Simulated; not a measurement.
# Ru4Nd2, r2SCAN: a self-consistent calculation at fixed positions

Program: an electronic-structure code (development build), plane waves with its own PAW datasets. The cell matches entry 1539330 of the Crystallography Open Database, at 1.001 times its volume per atom.

## Input

Lengths are in Å, energies in eV and positions fractional. Keys for the starting density, mixing and convergence are left out.

```yaml
crystal:
  lattice:
    - [0.0, 3.82016378, 3.82016378]
    - [3.82016378, 0.0, 3.82016378]
    - [3.82016378, 3.82016378, 0.0]
  atoms:
    - { symbol: Ru, position: [0.625, 0.625, 0.625] }
    - { symbol: Ru, position: [0.125, 0.625, 0.625] }
    - { symbol: Ru, position: [0.625, 0.625, 0.125] }
    - { symbol: Ru, position: [0.625, 0.125, 0.625] }
    - { symbol: Nd, position: [0.0, 0.0, 0.0] }
    - { symbol: Nd, position: [0.25, 0.25, 0.25] }
kpoints:
  mp_grid: { grid: [4, 4, 4], shift: [0.0, 0.0, 0.0] }
magnetization:
  spin_polarized: true
scf:
  occupations: { method: fermi_dirac }
hamiltonian:
  pseudopotentials: { kind: paw }
  xc: r2scan
basis:
  ecutwfc: 500
```

## Result

- Free energy: -38254.4695 eV per cell, -6375.7449 eV per atom (its zero depends on the PAW datasets)
- Energy extrapolated to zero smearing: -38254.3470 eV per cell
- Valence electrons: 92
- k-points at the start of the run: 36 (the crystal's symmetry wasn't imposed)
- Spin: collinear
- Total spin moment of the cell: about -3.9 μB

Electrons near each atom are the smooth valence density's integral over a sphere (radii in Å: Ru 1.40, Nd 1.40). The spheres may overlap, only waves up to 11 Å⁻¹ are summed, and the values aren't ionic charges. The spin moments are the program's own, from other spheres that don't overlap.

| Atom | Electrons | Spin moment, μB |
|---|---|---|
| Ru 1 | 15.21 | 0.76 |
| Ru 2 | 15.21 | 0.76 |
| Ru 3 | 15.21 | 0.76 |
| Ru 4 | 15.21 | 0.73 |
| Nd 5 | 11.64 | -3.22 |
| Nd 6 | 11.64 | -3.22 |

Long-wave Fourier components of the smooth valence density, as its integral over the cell times exp(-iG·r), in electrons:

| h k l | d, Å | Re | Im |
|---|---|---|---|
| 0 0 1 | 4.411 | -8.23 | 8.23 |
| 0 1 0 | 4.411 | -8.22 | 8.22 |
| 1 0 0 | 4.411 | -8.23 | 8.23 |
| 1 1 1 | 4.411 | -8.23 | -8.23 |
| 1 2 1 | 2.701 | 11.2 | 0.00 |
| 2 1 1 | 2.701 | 11.2 | 0.00 |
| 0 1 -1 | 2.701 | 11.2 | 0.00 |
| 1 0 -1 | 2.701 | 11.2 | 0.00 |
| 1 1 2 | 2.701 | 11.2 | 0.00 |
| 1 -1 0 | 2.701 | 11.2 | 0.00 |
| 0 1 2 | 2.304 | 14.4 | 14.4 |
| 0 2 1 | 2.304 | 14.5 | 14.5 |
| 1 0 2 | 2.304 | 14.5 | 14.5 |
| 1 1 -1 | 2.304 | 14.5 | -14.5 |

This state isn't known to be the ground state. An open f shell has many self-consistent states, and a run often ends in a higher one.
